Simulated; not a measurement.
# YRu3Ge2Sn2Li, r2SCAN: a self-consistent calculation at fixed positions

Program: an electronic-structure code (development build), plane waves with its own PAW datasets. The cell is a stack of two films. It was generated, and needn't be a real material.

## Input

Lengths are in Å, energies in eV and positions fractional. Keys for the starting density, mixing and convergence are left out.

```yaml
crystal:
  lattice:
    - [5.31443, 0.008685, -0.049186]
    - [1.973, -4.107282, -0.012825]
    - [-0.079191, -0.011573, 8.650278]
  atoms:
    - { symbol: "Y", position: [0.588363, 0.424442, 0.154176] }
    - { symbol: Ru, position: [0.996647, 0.701053, 0.025903] }
    - { symbol: Ru, position: [0.170816, 0.106214, 0.285344] }
    - { symbol: Ge, position: [0.969479, 0.739714, 0.344548] }
    - { symbol: Ge, position: [0.537856, 0.939268, 0.478396] }
    - { symbol: Sn, position: [0.361741, 0.538449, 0.728111] }
    - { symbol: Sn, position: [0.025816, 0.211579, 0.935514] }
    - { symbol: Li, position: [0.689339, 0.870737, 0.826438] }
    - { symbol: Ru, position: [0.025002, 0.205276, 0.634629] }
kpoints:
  mp_grid: { grid: [4, 5, 2], shift: [0.0, 0.5, 0.0] }
magnetization:
  spin_polarized: false
scf:
  occupations: { method: fermi_dirac }
  lower_state_search: "off"
hamiltonian:
  pseudopotentials: { kind: paw }
  xc: r2scan
basis:
  ecutwfc: 500
```

## Result

- Free energy: -42417.8628 eV per cell, -4713.0959 eV per atom (its zero depends on the PAW datasets)
- Energy extrapolated to zero smearing: -42417.7558 eV per cell
- Valence electrons: 118
- k-points at the start of the run: 22
- Spin: not polarised

Electrons near each atom are the smooth valence density's integral over a sphere (radii in Å: Y 1.40, Ru 1.40, Ge 1.40, Sn 1.40, Li 1.40). The spheres may overlap, only waves up to 11 Å⁻¹ are summed, and the values aren't ionic charges.

| Atom | Electrons |
|---|---|
| Y 1 | 8.79 |
| Ru 2 | 15.40 |
| Ru 3 | 15.15 |
| Ge 4 | 13.03 |
| Ge 5 | 12.92 |
| Sn 6 | 12.13 |
| Sn 7 | 12.71 |
| Li 8 | 2.96 |
| Ru 9 | 14.84 |

Long-wave Fourier components of the smooth valence density, as its integral over the cell times exp(-iG·r), in electrons:

| h k l | d, Å | Re | Im |
|---|---|---|---|
| 0 0 1 | 8.649 | -2.01 | -6.35 |
| 1 0 0 | 4.794 | 28.7 | -12.1 |
| 0 0 2 | 4.325 | -0.91 | 2.47 |
| 1 0 -1 | 4.225 | 11.2 | 7.43 |
| 1 0 1 | 4.162 | 16.7 | -1.89 |
| 1 1 0 | 4.120 | -4.48 | -7.21 |
| 0 1 0 | 4.111 | 6.78 | -1.20 |
| 1 1 -1 | 3.738 | 5.56 | -1.25 |
| 0 1 1 | 3.716 | -6.07 | -9.12 |
| 0 1 -1 | 3.709 | -26.4 | 8.75 |
| 1 1 1 | 3.702 | 15.0 | 15.1 |
| 1 0 -2 | 3.240 | 4.00 | 6.64 |
| 1 0 2 | 3.183 | 4.70 | 20.2 |
| 1 1 -2 | 3.002 | -12.2 | 16.6 |

This state isn't known to be the ground state.
